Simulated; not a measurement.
# O8Be6Sr2, RPBE: a self-consistent calculation at fixed positions

Program: an electronic-structure code (development build), plane waves with its own PAW datasets. The cell is strained, with displaced atoms. It was generated, and needn't be a real material.

## Input

Lengths are in Å, energies in eV and positions fractional. Keys for the starting density, mixing and convergence are left out.

```yaml
crystal:
  lattice:
    - [4.631288, 0.04707, 0.006167]
    - [-2.27488, 4.013395, 0.002052]
    - [0.011981, 0.01152, 9.085628]
  atoms:
    - { symbol: O, position: [0.677395, 0.324303, 0.248951] }
    - { symbol: O, position: [0.339027, 0.673075, 0.745894] }
    - { symbol: Be, position: [0.99525, 0.991929, 0.002779] }
    - { symbol: Be, position: [0.984836, 0.990179, 0.504817] }
    - { symbol: O, position: [0.652686, 0.9833, 0.00902] }
    - { symbol: O, position: [0.34139, 0.31287, 0.502735] }
    - { symbol: O, position: [0.997746, 0.665522, 0.006145] }
    - { symbol: O, position: [0.67078, 0.011685, 0.503662] }
    - { symbol: O, position: [0.320701, 0.335242, 0.005922] }
    - { symbol: O, position: [0.994551, 0.687061, 0.499269] }
    - { symbol: Sr, position: [0.338519, 0.658696, 0.258077] }
    - { symbol: Sr, position: [0.661044, 0.302466, 0.744763] }
    - { symbol: Be, position: [0.336273, 0.651456, 0.57332] }
    - { symbol: Be, position: [0.312186, 0.660126, 0.926458] }
    - { symbol: Be, position: [0.657156, 0.342446, 0.065275] }
    - { symbol: Be, position: [0.666337, 0.338091, 0.415372] }
kpoints:
  mp_grid: { grid: [5, 5, 2], shift: [0.5, 0.5, 0.0] }
magnetization:
  spin_polarized: false
scf:
  occupations: { method: fermi_dirac }
  lower_state_search: "off"
hamiltonian:
  pseudopotentials: { kind: paw }
  xc: rpbe
basis:
  ecutwfc: 420
```

## Result

- Free energy: -12240.2483 eV per cell, -765.0155 eV per atom (its zero depends on the PAW datasets)
- Energy extrapolated to zero smearing: -12240.2483 eV per cell
- Valence electrons: 80
- k-points at the start of the run: 26
- Spin: not polarised

Electrons near each atom are the smooth valence density's integral over a sphere (radii in Å: O 0.95, Be 1.31, Sr 1.40). The spheres may overlap, only waves up to 11 Å⁻¹ are summed, and the values aren't ionic charges.

| Atom | Electrons |
|---|---|
| O 1 | 5.82 |
| O 2 | 5.81 |
| Be 3 | 4.70 |
| Be 4 | 5.36 |
| O 5 | 5.84 |
| O 6 | 5.86 |
| O 7 | 5.91 |
| O 8 | 5.88 |
| O 9 | 5.88 |
| O 10 | 5.88 |
| Sr 11 | 8.05 |
| Sr 12 | 8.05 |
| Be 13 | 3.88 |
| Be 14 | 4.11 |
| Be 15 | 4.13 |
| Be 16 | 4.42 |

Long-wave Fourier components of the smooth valence density, as the integral over the cell of the density times exp(-iG·r), in electrons:

| h k l | d, Å | Re | Im |
|---|---|---|---|
| 0 0 1 | 9.086 | -0.80 | -0.59 |
| 0 0 2 | 4.543 | 13.1 | -1.90 |
| 1 0 0 | 4.052 | -12.0 | 0.36 |
| 0 1 0 | 4.036 | -9.44 | -0.43 |
| 1 -1 0 | 3.982 | -11.8 | 0.15 |
| 1 0 1 | 3.706 | 0.87 | -1.09 |
| 1 0 -1 | 3.696 | -0.04 | -0.09 |
| 0 1 1 | 3.692 | -0.94 | 1.87 |
| 0 1 -1 | 3.685 | -1.11 | -0.51 |
| 1 -1 1 | 3.648 | -0.32 | 0.88 |
| 1 -1 -1 | 3.646 | -0.05 | 2.07 |
| 1 0 2 | 3.029 | 10.6 | 0.15 |
| 0 0 3 | 3.029 | 1.54 | -1.31 |
| 0 1 2 | 3.021 | 9.14 | 0.37 |

This state isn't known to be the ground state.
